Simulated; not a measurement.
# V2Hg2N2, PBE +U with spin-orbit coupling: a self-consistent calculation at fixed positions

Program: an electronic-structure code (development build), plane waves with its own PAW datasets. The cell is a known structure type with other elements put in, at an estimated volume. It was generated, and needn't be a real material.

## Input

Lengths are in Å, energies in eV and positions fractional. Keys for the starting density, mixing and convergence are left out.

```yaml
crystal:
  lattice:
    - [3.282549, 0.0, 0.0]
    - [0.0, 3.282549, 0.0]
    - [0.0, 0.0, 8.310251]
  atoms:
    - { symbol: V, position: [0.0, 0.5, 0.9], spin: 2, spin_axis: [0.0, 0.0, 1.0] }
    - { symbol: V, position: [0.5, 0.0, 0.1], spin: 2, spin_axis: [0.0, 0.0, 1.0] }
    - { symbol: Hg, position: [0.0, 0.5, 0.335] }
    - { symbol: Hg, position: [0.5, 0.0, 0.665] }
    - { symbol: "N", position: [0.0, 0.5, 0.617] }
    - { symbol: "N", position: [0.5, 0.0, 0.383] }
kpoints:
  mp_grid: { grid: [6, 6, 2], shift: [0.0, 0.0, 0.0] }
magnetization:
  noncollinear: true
  spin_orbit: true
scf:
  occupations: { method: fermi_dirac }
hamiltonian:
  pseudopotentials: { kind: paw_fr }
  xc: pbe
  hubbard:
    projectors: all-electron-ortho-atomic
    sites: [{ species: V, l: d, u: 7.72, j: 0.93 }]
basis:
  ecutwfc: 420
```

## Result

- Free energy: -34287.5114 eV per cell, -5714.5852 eV per atom (its zero depends on the PAW datasets)
- Energy extrapolated to zero smearing: -34287.4668 eV per cell
- Valence electrons: 76
- k-points at the start of the run: 72 (the crystal's symmetry wasn't imposed)
- Spin: spinor wavefunctions
- Total spin moment of the cell: about (0.0, 0.0, 0.0) μB

Electrons near each atom are the smooth valence density's integral over a sphere (radii in Å: V 1.40, Hg 1.40, N 1.02). The spheres may overlap, only waves up to 11 Å⁻¹ are summed, and the values aren't ionic charges. The spin moments are the program's own, under a smooth weight round each atom that overlaps its neighbours', so an atom can show some of a neighbour's spin and they needn't add up to the total.

| Atom | Electrons | Spin moment (x, y, z), μB |
|---|---|---|
| V 1 | 11.99 | 1.69, -0.06, 0.00 |
| V 2 | 11.99 | -1.69, 0.06, 0.00 |
| Hg 3 | 18.68 | -0.01, 0.00, 0.00 |
| Hg 4 | 18.68 | 0.01, 0.00, 0.00 |
| N 5 | 4.63 | 0.12, 0.00, 0.00 |
| N 6 | 4.63 | -0.12, 0.00, 0.00 |

Eigenvalues of the Hubbard occupation matrices (spin and orbital together):

- V 1 3d: 0.02 0.03 0.03 0.03 0.04 0.06 0.89 0.91 0.95 0.95
- V 2 3d: 0.02 0.03 0.03 0.03 0.04 0.06 0.89 0.91 0.95 0.95

Long-wave Fourier components of the smooth valence density, as its integral over the cell times exp(-iG·r), in electrons:

| h k l | d, Å | Re | Im |
|---|---|---|---|
| 0 0 1 | 8.310 | -6.46 | 0.00 |
| 0 0 2 | 4.155 | -7.76 | 0.00 |
| 0 1 1 | 3.053 | 0.00 | 7.18 |
| 0 1 -1 | 3.053 | 0.00 | -7.18 |
| 1 0 1 | 3.053 | 0.00 | -7.18 |
| 1 0 -1 | 3.053 | 0.00 | 7.18 |
| 0 0 3 | 2.770 | 22.0 | 0.00 |
| 0 1 2 | 2.576 | 0.00 | -27.4 |
| 0 1 -2 | 2.576 | 0.00 | 27.4 |
| 1 0 2 | 2.576 | 0.00 | 27.4 |
| 1 0 -2 | 2.576 | 0.00 | -27.4 |
| 1 1 0 | 2.321 | -38.0 | 0.00 |
| 1 -1 0 | 2.321 | -38.0 | 0.00 |
| 1 1 1 | 2.236 | 2.17 | 0.00 |

This state isn't known to be the ground state.
